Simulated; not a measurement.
# W2C2, PBE +U: a self-consistent calculation at fixed positions

Program: an electronic-structure code (development build), plane waves with its own PAW datasets. The cell matches entry 9013303 of the Crystallography Open Database, at 1.030 times its volume per atom.

## Input

Lengths are in Å, energies in eV and positions fractional. Keys for the starting density, mixing and convergence are left out.

```yaml
crystal:
  lattice:
    - [2.93102014, 0.0, 0.0]
    - [-2.93102014, 5.07668445, 0.0]
    - [0.0, 0.0, 2.85931014]
  atoms:
    - { symbol: W, position: [0.0, 0.0, 0.0] }
    - { symbol: W, position: [0.0, 0.5, 0.0] }
    - { symbol: C, position: [0.66667, 0.166665, 0.5] }
    - { symbol: C, position: [0.66667, 0.666665, 0.5] }
kpoints:
  mp_grid: { grid: [7, 4, 6], shift: [0.5, 0.0, 0.0] }
magnetization:
  spin_polarized: true
scf:
  occupations: { method: fermi_dirac }
hamiltonian:
  pseudopotentials: { kind: paw }
  xc: pbe
  hubbard:
    projectors: all-electron-ortho-atomic
    sites: [{ species: W, l: d, u_eff: 1.22 }]
basis:
  ecutwfc: 420
```

## Result

- Free energy: -21269.0990 eV per cell, -5317.2748 eV per atom (its zero depends on the PAW datasets)
- Energy extrapolated to zero smearing: -21269.0907 eV per cell
- Valence electrons: 36
- k-points at the start of the run: 60
- Spin: collinear, with every site's spin moment under 0.01 μB

Electrons near each atom are the smooth valence density's integral over a sphere (radii in Å: W 1.40, C 1.06). The spheres may overlap, only waves up to 11 Å⁻¹ are summed, and the values aren't ionic charges.

| Atom | Electrons |
|---|---|
| W 1 | 12.88 |
| W 2 | 12.88 |
| C 3 | 4.04 |
| C 4 | 4.04 |

Long-wave Fourier components of the smooth valence density, as its integral over the cell times exp(-iG·r), in electrons:

| h k l | d, Å | Re | Im |
|---|---|---|---|
| 0 0 1 | 2.859 | 9.30 | 0.00 |
| 0 2 0 | 2.538 | 9.81 | -3.28 |
| 1 0 0 | 2.538 | 9.81 | 3.28 |
| 1 -2 0 | 2.538 | 9.81 | -3.28 |
| 0 2 1 | 1.898 | 7.97 | 1.86 |
| 0 2 -1 | 1.898 | 7.97 | 1.86 |
| 1 0 1 | 1.898 | 7.97 | -1.86 |
| 1 0 -1 | 1.898 | 7.97 | -1.86 |
| 1 -2 1 | 1.898 | 7.97 | 1.86 |
| 1 -2 -1 | 1.898 | 7.97 | 1.86 |
| 1 2 0 | 1.466 | 4.24 | 0.00 |
| 1 -4 0 | 1.466 | 4.25 | 0.00 |
| 2 -2 0 | 1.466 | 4.24 | 0.00 |
| 0 0 2 | 1.430 | 3.85 | 0.00 |

This state isn't known to be the ground state.
